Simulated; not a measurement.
# BSb, LDA with spin-orbit coupling: a self-consistent calculation at fixed positions

Program: an electronic-structure code (development build), plane waves with its own PAW datasets. The cell is a known structure type with other elements put in, then strained and with its atoms displaced. It was generated, and needn't be a real material.

## Input

Lengths are in Å, energies in eV and positions fractional. Keys for the starting density, mixing and convergence are left out.

```yaml
crystal:
  lattice:
    - [-0.017251, 2.596317, 2.606134]
    - [2.54515, -0.007519, 2.596402]
    - [2.570285, 2.611721, -0.032654]
  atoms:
    - { symbol: B, position: [0.999963, 0.965432, 0.001138] }
    - { symbol: Sb, position: [0.313909, 0.256214, 0.212089] }
kpoints:
  mp_grid: { grid: [6, 6, 6], shift: [0.5, 0.5, 0.0] }
magnetization:
  noncollinear: true
  spin_orbit: true
scf:
  occupations: { method: fermi_dirac }
hamiltonian:
  pseudopotentials: { kind: paw_fr }
  xc: lda
basis:
  ecutwfc: 420
```

## Result

- Free energy: -6486.6932 eV per cell, -3243.3466 eV per atom (its zero depends on the PAW datasets)
- Energy extrapolated to zero smearing: -6486.6915 eV per cell
- Valence electrons: 18
- k-points at the start of the run: 108
- Spin: spinor wavefunctions, with every site's spin moment under 0.01 μB

Electrons near each atom are the smooth valence density's integral over a sphere (radii in Å: B 1.15, Sb 1.40). The spheres may overlap, only waves up to 11 Å⁻¹ are summed, and the values aren't ionic charges.

| Atom | Electrons |
|---|---|
| B 1 | 2.93 |
| Sb 2 | 13.48 |

Long-wave Fourier components of the smooth valence density, as the integral over the cell of the density times exp(-iG·r), in electrons:

| h k l | d, Å | Re | Im |
|---|---|---|---|
| 0 0 1 | 3.027 | 3.57 | -8.70 |
| 1 0 0 | 3.003 | -1.98 | -8.21 |
| 0 1 0 | 2.988 | 1.09 | -8.54 |
| 1 1 1 | 2.977 | 3.15 | 8.93 |
| 1 1 0 | 2.617 | -6.07 | 3.59 |
| 1 0 1 | 2.608 | -6.66 | 1.26 |
| 0 1 1 | 2.566 | -6.56 | -1.32 |
| 0 1 -1 | 1.855 | 5.42 | -1.37 |
| 1 0 -1 | 1.847 | 4.54 | -3.14 |
| 2 1 1 | 1.839 | 4.61 | -2.92 |
| 1 1 2 | 1.832 | 5.58 | 0.25 |
| 1 -1 0 | 1.826 | 5.07 | -1.88 |
| 1 2 1 | 1.817 | 5.29 | -1.12 |
| 1 1 -1 | 1.586 | -2.65 | -3.18 |

This state isn't known to be the ground state.
